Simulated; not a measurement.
# PdHg, a composed functional: a self-consistent calculation at fixed positions

Program: an electronic-structure code (development build), plane waves with its own PAW datasets. The cell is a known structure type with other elements put in, at an estimated volume. It was generated, and needn't be a real material.

## Input

Lengths are in Å, energies in eV and positions fractional. Keys for the starting density, mixing and convergence are left out.

```yaml
crystal:
  lattice:
    - [1.674113, 2.899646, 0.0]
    - [-1.674113, 2.899646, 0.0]
    - [0.0, -1.933097, 4.061616]
  atoms:
    - { symbol: Pd, position: [0.5, 0.5, 0.5] }
    - { symbol: Hg, position: [0.0, 0.0, 0.0] }
kpoints:
  mp_grid: { grid: [6, 6, 5], shift: [0.5, 0.5, 0.5] }
magnetization:
  spin_polarized: false
scf:
  occupations: { method: fermi_dirac }
  lower_state_search: "off"
hamiltonian:
  pseudopotentials: { kind: paw }
  xc: { exchange: r2scan, correlation: pbe }
basis:
  ecutwfc: 500
```

## Result

- Free energy: -20811.6753 eV per cell, -10405.8377 eV per atom (its zero depends on the PAW datasets)
- Energy extrapolated to zero smearing: -20811.6652 eV per cell
- Valence electrons: 38
- k-points at the start of the run: 54
- Spin: not polarised

Electrons near each atom are the smooth valence density's integral over a sphere (radii in Å: Pd 1.40, Hg 1.40). The spheres may overlap, only waves up to 11 Å⁻¹ are summed, and the values aren't ionic charges.

| Atom | Electrons |
|---|---|
| Pd 1 | 17.19 |
| Hg 2 | 18.63 |

Long-wave Fourier components of the smooth valence density, as its integral over the cell times exp(-iG·r), in electrons:

| h k l | d, Å | Re | Im |
|---|---|---|---|
| 0 0 1 | 4.062 | 1.12 | 0.00 |
| 0 1 0 | 2.821 | 0.76 | 0.00 |
| 1 0 0 | 2.821 | 0.76 | 0.00 |
| 1 1 -1 | 2.821 | 0.75 | 0.00 |
| 0 1 -1 | 2.618 | 21.4 | 0.00 |
| 1 0 -1 | 2.618 | 21.4 | 0.00 |
| 1 1 0 | 2.618 | 21.4 | 0.00 |
| 0 1 1 | 2.100 | 16.4 | 0.00 |
| 1 0 1 | 2.100 | 16.4 | 0.00 |
| 1 1 -2 | 2.100 | 16.4 | 0.00 |
| 0 0 2 | 2.031 | 15.6 | 0.00 |
| 0 1 -2 | 1.866 | 0.28 | 0.00 |
| 1 0 -2 | 1.866 | 0.28 | 0.00 |
| 1 1 1 | 1.866 | 0.27 | 0.00 |

This state isn't known to be the ground state.
